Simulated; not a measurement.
# Cs2Ag6Se4, a composed functional: a self-consistent calculation at fixed positions

Program: an electronic-structure code (development build), plane waves with its own PAW datasets. The cell matches entry 1509996 of the Crystallography Open Database, at 0.982 times its volume per atom.

## Input

Lengths are in Å, energies in eV and positions fractional. Keys for the starting density, mixing and convergence are left out.

```yaml
crystal:
  lattice:
    - [0.0, 4.414361, 0.0]
    - [8.320787, -2.20718, 0.0]
    - [3.476421, 0.0, -8.347456]
  atoms:
    - { symbol: Cs, position: [0.1369, 0.2738, 0.9542] }
    - { symbol: Cs, position: [0.8631, 0.7262, 0.0458] }
    - { symbol: Ag, position: [0.5903, 0.1806, 0.3615] }
    - { symbol: Ag, position: [0.4097, 0.8194, 0.6385] }
    - { symbol: Se, position: [0.522, 0.044, 0.7704] }
    - { symbol: Se, position: [0.478, 0.956, 0.2296] }
    - { symbol: Ag, position: [0.0566, 0.1132, 0.6005] }
    - { symbol: Ag, position: [0.9434, 0.8868, 0.3995] }
    - { symbol: Se, position: [0.1945, 0.389, 0.3152] }
    - { symbol: Se, position: [0.8055, 0.611, 0.6848] }
    - { symbol: Ag, position: [0.6891, 0.3782, 0.5585] }
    - { symbol: Ag, position: [0.3109, 0.6218, 0.4415] }
kpoints:
  mp_grid: { grid: [4, 3, 2], shift: [0.5, 0.0, 0.5] }
magnetization:
  spin_polarized: false
scf:
  occupations: { method: fermi_dirac }
  lower_state_search: "off"
hamiltonian:
  pseudopotentials: { kind: paw }
  xc: { exchange: r2scan, correlation: pbe }
basis:
  ecutwfc: 500
```

## Result

- Free energy: -78909.5738 eV per cell, -6575.7978 eV per atom (its zero depends on the PAW datasets)
- Energy extrapolated to zero smearing: -78909.5736 eV per cell
- Valence electrons: 196
- k-points at the start of the run: 12
- Spin: not polarised

Electrons near each atom are the smooth valence density's integral over a sphere (radii in Å: Cs 1.40, Ag 1.40, Se 1.40). The spheres may overlap, only waves up to 11 Å⁻¹ are summed, and the values aren't ionic charges.

| Atom | Electrons |
|---|---|
| Cs 1 | 6.72 |
| Cs 2 | 6.72 |
| Ag 3 | 18.05 |
| Ag 4 | 18.05 |
| Se 5 | 15.13 |
| Se 6 | 15.13 |
| Ag 7 | 18.09 |
| Ag 8 | 18.09 |
| Se 9 | 15.07 |
| Se 10 | 15.07 |
| Ag 11 | 18.05 |
| Ag 12 | 18.05 |

Long-wave Fourier components of the smooth valence density, as its integral over the cell times exp(-iG·r), in electrons:

| h k l | d, Å | Re | Im |
|---|---|---|---|
| 0 0 1 | 8.348 | -79.0 | 0.00 |
| 0 1 0 | 7.681 | 20.0 | 0.00 |
| 0 1 1 | 7.197 | -4.15 | 0.00 |
| 0 1 -1 | 4.806 | 10.9 | 0.00 |
| 0 1 2 | 4.456 | -9.89 | 0.00 |
| 1 0 0 | 4.243 | -19.0 | 0.00 |
| 1 -1 0 | 4.243 | -19.0 | 0.00 |
| 0 0 2 | 4.174 | -8.24 | 0.00 |
| 0 2 1 | 4.146 | 25.1 | 0.00 |
| 1 -1 -1 | 3.956 | -11.9 | 0.00 |
| 1 0 1 | 3.956 | -11.9 | 0.00 |
| 0 2 0 | 3.841 | 4.02 | 0.00 |
| 1 0 -1 | 3.630 | 17.1 | 0.00 |
| 1 -1 1 | 3.630 | 17.1 | 0.00 |

This state isn't known to be the ground state.
